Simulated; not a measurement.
# Lu2In2Se2, PBE: a self-consistent calculation at fixed positions

Program: an electronic-structure code (development build), plane waves with its own PAW datasets. The cell is a known structure type with other elements put in, at an estimated volume. It was generated, and needn't be a real material.

## Input

Lengths are in Å, energies in eV and positions fractional. Keys for the starting density, mixing and convergence are left out.

```yaml
crystal:
  lattice:
    - [2.314942, 4.009596, 0.0]
    - [-2.314942, 4.009596, 0.0]
    - [0.0, 0.0, 7.759151]
  atoms:
    - { symbol: Lu, position: [0.0, 0.0, 0.0] }
    - { symbol: Lu, position: [0.0, 0.0, 0.5] }
    - { symbol: In, position: [0.3333, 0.3334, 0.295] }
    - { symbol: In, position: [0.3334, 0.3333, 0.705] }
    - { symbol: Se, position: [0.6667, 0.6666, 0.222] }
    - { symbol: Se, position: [0.6666, 0.6667, 0.778] }
kpoints:
  mp_grid: { grid: [5, 5, 3], shift: [0.0, 0.0, 0.5] }
magnetization:
  spin_polarized: false
scf:
  occupations: { method: fermi_dirac, width: 0.0832 }
  lower_state_search: "off"
hamiltonian:
  pseudopotentials: { kind: paw }
  xc: pbe
basis:
  ecutwfc: 420
```

## Result

- Free energy: -51600.1735 eV per cell, -8600.0289 eV per atom (its zero depends on the PAW datasets)
- Energy extrapolated to zero smearing: -51600.1365 eV per cell
- Valence electrons: 108
- k-points at the start of the run: 24
- Spin: not polarised

Electrons near each atom are the smooth valence density's integral over a sphere (radii in Å: Lu 1.40, In 1.40, Se 1.40). The spheres may overlap, only waves up to 11 Å⁻¹ are summed, and the values aren't ionic charges.

| Atom | Electrons |
|---|---|
| Lu 1 | 22.71 |
| Lu 2 | 22.79 |
| In 3 | 11.63 |
| In 4 | 11.63 |
| Se 5 | 15.02 |
| Se 6 | 15.02 |

Long-wave Fourier components of the smooth valence density, as its integral over the cell times exp(-iG·r), in electrons:

| h k l | d, Å | Re | Im |
|---|---|---|---|
| 0 0 1 | 7.759 | -1.34 | 0.00 |
| 0 1 0 | 4.010 | 17.4 | 5.74 |
| 1 0 0 | 4.010 | 17.4 | 5.74 |
| 1 1 0 | 4.010 | 17.4 | -5.74 |
| 0 0 2 | 3.880 | -0.11 | 0.00 |
| 0 1 1 | 3.562 | 0.29 | 7.83 |
| 0 1 -1 | 3.562 | 0.29 | 7.80 |
| 1 0 1 | 3.562 | 0.29 | 7.80 |
| 1 0 -1 | 3.562 | 0.29 | 7.83 |
| 1 1 1 | 3.562 | 0.29 | -7.82 |
| 1 1 -1 | 3.562 | 0.29 | -7.82 |
| 0 1 2 | 2.788 | 48.3 | -6.57 |
| 0 1 -2 | 2.788 | 48.3 | -6.57 |
| 1 0 2 | 2.788 | 48.3 | -6.57 |

This state isn't known to be the ground state.
